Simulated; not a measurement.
# N4S4Sr2C4, a composed functional: a self-consistent calculation at fixed positions

Program: an electronic-structure code (development build), plane waves with its own PAW datasets. The cell is disordered. It was generated, and needn't be a real material.

## Input

Lengths are in Å, energies in eV and positions fractional. Keys for the starting density, mixing and convergence are left out.

```yaml
crystal:
  lattice:
    - [7.071318, -2.418007, 0.207578]
    - [-0.548646, 7.280188, -0.714662]
    - [1.054496, -0.765054, 6.030474]
  atoms:
    - { symbol: "N", position: [0.610824, 0.217318, 0.855892] }
    - { symbol: "N", position: [0.882444, 0.235521, 0.950345] }
    - { symbol: "N", position: [0.17735, 0.673645, 0.184244] }
    - { symbol: "N", position: [0.376792, 0.321129, 0.832836] }
    - { symbol: S, position: [0.206209, 0.228858, 0.505144] }
    - { symbol: S, position: [0.558778, 0.859072, 0.435441] }
    - { symbol: S, position: [0.503862, 0.421374, 0.201948] }
    - { symbol: S, position: [0.614077, 0.250997, 0.467411] }
    - { symbol: Sr, position: [0.604418, 0.786762, 0.902979] }
    - { symbol: Sr, position: [0.084807, 0.646936, 0.706796] }
    - { symbol: C, position: [0.976681, 0.853101, 0.314353] }
    - { symbol: C, position: [0.308768, 0.039209, 0.018844] }
    - { symbol: C, position: [0.964165, 0.371225, 0.272601] }
    - { symbol: C, position: [0.843559, 0.131434, 0.593804] }
kpoints:
  mp_grid: { grid: [3, 3, 3], shift: [0.5, 0.0, 0.5] }
magnetization:
  spin_polarized: false
scf:
  occupations: { method: fermi_dirac, width: 0.1415 }
  lower_state_search: "off"
hamiltonian:
  pseudopotentials: { kind: paw }
  xc:
    exchange: { pbe: { weight: 1.0, kappa: 0.938, mu: 0.2061 } }
    correlation: pbesol
basis:
  ecutwfc: 420
```

## Result

- Free energy: -13211.9882 eV per cell, -943.7134 eV per atom (its zero depends on the PAW datasets)
- Energy extrapolated to zero smearing: -13211.6530 eV per cell
- Valence electrons: 80
- k-points at the start of the run: 14
- Spin: not polarised

Electrons near each atom are the smooth valence density's integral over a sphere (radii in Å: N 1.02, S 1.32, Sr 1.40, C 1.06). The spheres may overlap, only waves up to 11 Å⁻¹ are summed, and the values aren't ionic charges.

| Atom | Electrons |
|---|---|
| N 1 | 4.22 |
| N 2 | 4.24 |
| N 3 | 4.24 |
| N 4 | 4.19 |
| S 5 | 4.86 |
| S 6 | 5.02 |
| S 7 | 4.87 |
| S 8 | 4.86 |
| Sr 9 | 7.91 |
| Sr 10 | 7.88 |
| C 11 | 2.92 |
| C 12 | 2.94 |
| C 13 | 2.96 |
| C 14 | 3.01 |

Long-wave Fourier components of the smooth valence density, as the integral over the cell of the density times exp(-iG·r), in electrons:

| h k l | d, Å | Re | Im |
|---|---|---|---|
| 1 0 0 | 6.788 | -5.44 | 0.72 |
| 0 1 0 | 6.657 | -0.80 | -6.66 |
| 1 -1 0 | 5.944 | -7.90 | 2.35 |
| 0 0 1 | 5.931 | 1.59 | 3.80 |
| 1 -1 1 | 4.932 | -1.94 | -2.77 |
| 1 0 1 | 4.852 | -7.76 | -1.56 |
| 0 1 -1 | 4.821 | -4.24 | 0.35 |
| 1 0 -1 | 4.160 | -2.92 | 2.32 |
| 0 1 1 | 4.118 | 1.20 | 3.09 |
| 1 1 0 | 4.075 | 0.68 | 9.11 |
| 1 -1 -1 | 3.717 | 1.63 | 1.88 |
| 2 -1 0 | 3.593 | -18.8 | -2.02 |
| 1 -2 0 | 3.535 | 7.40 | 6.35 |
| 2 -1 1 | 3.479 | -7.01 | -0.64 |

This state isn't known to be the ground state.
